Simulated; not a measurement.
# SnCoS4Cu2, PBE +U: a self-consistent calculation at fixed positions

Program: an electronic-structure code (development build), plane waves with its own PAW datasets. The cell is a crystal's, with a point defect. It was generated, and needn't be a real material.

## Input

Lengths are in Å, energies in eV and positions fractional. Keys for the starting density, mixing and convergence are left out.

```yaml
crystal:
  lattice:
    - [-0.119821, 5.385701, 0.027764]
    - [5.362583, -0.119821, 0.022092]
    - [2.599294, 2.605182, -5.429698]
  atoms:
    - { symbol: Sn, position: [0.491886, 0.496375, 0.01512] }
    - { symbol: Co, position: [0.982381, 0.048201, 0.974915], spin: 3.0 }
    - { symbol: S, position: [0.333905, 0.407531, 0.744804] }
    - { symbol: S, position: [0.621572, 0.054067, 0.298328] }
    - { symbol: S, position: [0.873245, 0.943684, 0.710739] }
    - { symbol: Cu, position: [0.124167, 0.605442, 0.257422], spin: 1.0 }
    - { symbol: Cu, position: [0.761544, 0.26757, 0.468389], spin: 1.0 }
    - { symbol: S, position: [0.253996, 0.719012, 0.493292] }
kpoints:
  mp_grid: { grid: [4, 4, 4], shift: [0.5, 0.0, 0.0] }
magnetization:
  spin_polarized: true
scf:
  occupations: { method: fermi_dirac }
  lower_state_search: "off"
hamiltonian:
  pseudopotentials: { kind: paw }
  xc: pbe
  hubbard:
    projectors: all-electron-ortho-atomic
    sites:
      - { species: Co, l: d, u_eff: 3.28 }
      - { species: Cu, l: d, u_eff: 5.45 }
total_charge: -1
basis:
  ecutwfc: 420
```

## Result

- Free energy: -27994.4621 eV per cell, -3499.3078 eV per atom (its zero depends on the PAW datasets)
- Energy extrapolated to zero smearing: -27994.4119 eV per cell
- Valence electrons: 94
- k-points at the start of the run: 32
- Spin: collinear
- Total spin moment of the cell: about 1.9 μB

Electrons near each atom are the smooth valence density's integral over a sphere (radii in Å: Sn 1.40, Co 1.39, S 1.32, Cu 1.40). The spheres may overlap, only waves up to 11 Å⁻¹ are summed, and the values aren't ionic charges. The spin moments are the program's own, from other spheres that don't overlap.

| Atom | Electrons | Spin moment, μB |
|---|---|---|
| Sn 1 | 12.43 | 0.00 |
| Co 2 | 16.68 | 1.72 |
| S 3 | 5.70 | 0.00 |
| S 4 | 5.59 | 0.00 |
| S 5 | 5.50 | 0.01 |
| Cu 6 | 19.04 | 0.00 |
| Cu 7 | 19.04 | 0.00 |
| S 8 | 5.66 | -0.01 |

Long-wave Fourier components of the smooth valence density, as its integral over the cell times exp(-iG·r), in electrons:

| h k l | d, Å | Re | Im |
|---|---|---|---|
| 0 0 1 | 5.454 | 1.45 | -14.9 |
| 1 0 0 | 4.846 | 14.9 | 4.22 |
| 0 1 0 | 4.826 | -8.22 | -9.24 |
| 1 0 1 | 4.806 | -3.18 | -17.4 |
| 0 1 1 | 4.793 | 11.8 | 21.0 |
| 1 -1 0 | 3.885 | -9.68 | 12.8 |
| 1 1 1 | 3.715 | 16.4 | 0.56 |
| 1 -1 -1 | 3.166 | 38.5 | -21.8 |
| 1 -1 1 | 3.162 | 37.7 | 31.1 |
| 1 1 0 | 3.090 | 35.8 | 18.4 |
| 1 1 2 | 3.052 | 38.3 | -18.3 |
| 1 0 -1 | 3.028 | 8.62 | -5.76 |
| 0 1 -1 | 3.021 | -1.43 | -5.04 |
| 1 0 2 | 2.998 | -9.51 | 26.1 |

This state isn't known to be the ground state.
